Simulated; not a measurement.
# FRb2Sb2, r2SCAN: a self-consistent calculation at fixed positions

Program: an electronic-structure code (development build), plane waves with its own PAW datasets. The cell is a known structure type with other elements put in, at an estimated volume. It was generated, and needn't be a real material.

## Input

Lengths are in Å, energies in eV and positions fractional. Keys for the starting density, mixing and convergence are left out.

```yaml
crystal:
  lattice:
    - [-2.342483, 3.749748, 4.828755]
    - [4.684966, 0.0, 0.0]
    - [2.342483, 3.749748, -4.828755]
  atoms:
    - { symbol: F, position: [0.0, 0.0, 0.0] }
    - { symbol: Rb, position: [0.72021, 0.22021, 0.27979] }
    - { symbol: Rb, position: [0.27979, 0.77979, 0.72021] }
    - { symbol: Sb, position: [0.7016, 0.5, 0.7016] }
    - { symbol: Sb, position: [0.2984, 0.5, 0.2984] }
kpoints:
  mp_grid: { grid: [3, 4, 3], shift: [0.0, 0.0, 0.0] }
magnetization:
  spin_polarized: false
scf:
  occupations: { method: cold, width: 0.2355 }
  lower_state_search: "off"
hamiltonian:
  pseudopotentials: { kind: paw }
  xc: r2scan
basis:
  ecutwfc: 500
```

## Result

- Free energy: -20363.6547 eV per cell, -4072.7309 eV per atom (its zero depends on the PAW datasets)
- Energy extrapolated to zero smearing: -20363.6300 eV per cell
- Valence electrons: 55
- k-points at the start of the run: 14
- Spin: not polarised

Electrons near each atom are the smooth valence density's integral over a sphere (radii in Å: F 0.96, Rb 1.40, Sb 1.40). The spheres may overlap, only waves up to 11 Å⁻¹ are summed, and the values aren't ionic charges.

| Atom | Electrons |
|---|---|
| F 1 | 6.60 |
| Rb 2 | 7.49 |
| Rb 3 | 7.49 |
| Sb 4 | 12.97 |
| Sb 5 | 12.97 |

Long-wave Fourier components of the smooth valence density, as its integral over the cell times exp(-iG·r), in electrons:

| h k l | d, Å | Re | Im |
|---|---|---|---|
| 0 0 1 | 5.923 | -3.55 | 0.00 |
| 1 0 0 | 5.923 | -3.55 | 0.00 |
| 1 0 -1 | 4.829 | 18.6 | 0.00 |
| 0 1 0 | 4.215 | -13.8 | 0.00 |
| 1 -1 -1 | 4.215 | -13.8 | 0.00 |
| 0 1 1 | 3.973 | 1.77 | 0.00 |
| 1 -1 0 | 3.973 | 1.77 | 0.00 |
| 1 0 1 | 3.750 | -0.19 | 0.00 |
| 0 1 -1 | 3.068 | 19.1 | 0.00 |
| 1 1 0 | 3.068 | 19.1 | 0.00 |
| 1 -1 -2 | 3.068 | 19.1 | 0.00 |
| 2 -1 -1 | 3.068 | 19.1 | 0.00 |
| 0 0 2 | 2.962 | -16.4 | 0.00 |
| 2 0 0 | 2.962 | -16.4 | 0.00 |

This state isn't known to be the ground state.
